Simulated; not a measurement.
# Pd4Lu4Re2, a composed functional: a self-consistent calculation at fixed positions

Program: an electronic-structure code (development build), plane waves with its own PAW datasets. The cell is a known structure type with other elements put in, at an estimated volume. It was generated, and needn't be a real material.

## Input

Lengths are in Å, energies in eV and positions fractional. Keys for the starting density, mixing and convergence are left out.

```yaml
crystal:
  lattice:
    - [7.210943, 0.0, 0.0]
    - [0.0, 7.210943, 0.0]
    - [0.0, 0.0, 3.33683]
  atoms:
    - { symbol: Pd, position: [0.3717, 0.8717, 0.0] }
    - { symbol: Pd, position: [0.1283, 0.3717, 0.0] }
    - { symbol: Pd, position: [0.6283, 0.1283, 0.0] }
    - { symbol: Pd, position: [0.8717, 0.6283, 0.0] }
    - { symbol: Lu, position: [0.1684, 0.6684, 0.5] }
    - { symbol: Lu, position: [0.3316, 0.1684, 0.5] }
    - { symbol: Lu, position: [0.8316, 0.3316, 0.5] }
    - { symbol: Lu, position: [0.6684, 0.8316, 0.5] }
    - { symbol: Re, position: [0.0, 0.0, 0.0] }
    - { symbol: Re, position: [0.5, 0.5, 0.0] }
kpoints:
  mp_grid: { grid: [3, 3, 5], shift: [0.5, 0.5, 0.5] }
magnetization:
  spin_polarized: false
scf:
  occupations: { method: cold, width: 0.2182 }
  lower_state_search: "off"
hamiltonian:
  pseudopotentials: { kind: paw }
  xc: { exchange: slater, correlation: lda }
basis:
  ecutwfc: 420
```

## Result

- Free energy: -106567.7279 eV per cell, -10656.7728 eV per atom (its zero depends on the PAW datasets)
- Energy extrapolated to zero smearing: -106567.7422 eV per cell
- Valence electrons: 202
- k-points at the start of the run: 9
- Spin: not polarised

Electrons near each atom are the smooth valence density's integral over a sphere (radii in Å: Pd 1.40, Lu 1.40, Re 1.40). The spheres may overlap, only waves up to 11 Å⁻¹ are summed, and the values aren't ionic charges.

| Atom | Electrons |
|---|---|
| Pd 1 | 17.73 |
| Pd 2 | 17.73 |
| Pd 3 | 17.73 |
| Pd 4 | 17.73 |
| Lu 5 | 23.24 |
| Lu 6 | 23.24 |
| Lu 7 | 23.24 |
| Lu 8 | 23.24 |
| Re 9 | 13.45 |
| Re 10 | 13.45 |

Long-wave Fourier components of the smooth valence density, as its integral over the cell times exp(-iG·r), in electrons:

| h k l | d, Å | Re | Im |
|---|---|---|---|
| 1 1 0 | 5.099 | -25.9 | 0.00 |
| 1 -1 0 | 5.099 | -25.9 | 0.00 |
| 0 2 0 | 3.606 | -22.0 | 0.00 |
| 2 0 0 | 3.606 | -22.0 | 0.00 |
| 0 0 1 | 3.337 | -4.37 | 0.00 |
| 1 2 0 | 3.225 | -18.1 | 0.00 |
| 1 -2 0 | 3.225 | 18.1 | 0.00 |
| 2 1 0 | 3.225 | 18.1 | 0.00 |
| 2 -1 0 | 3.225 | -18.1 | 0.00 |
| 1 1 1 | 2.792 | 9.88 | 0.00 |
| 1 1 -1 | 2.792 | 9.88 | 0.00 |
| 1 -1 1 | 2.792 | 9.88 | 0.00 |
| 1 -1 -1 | 2.792 | 9.88 | 0.00 |
| 2 2 0 | 2.550 | 30.1 | 0.00 |

This state isn't known to be the ground state.
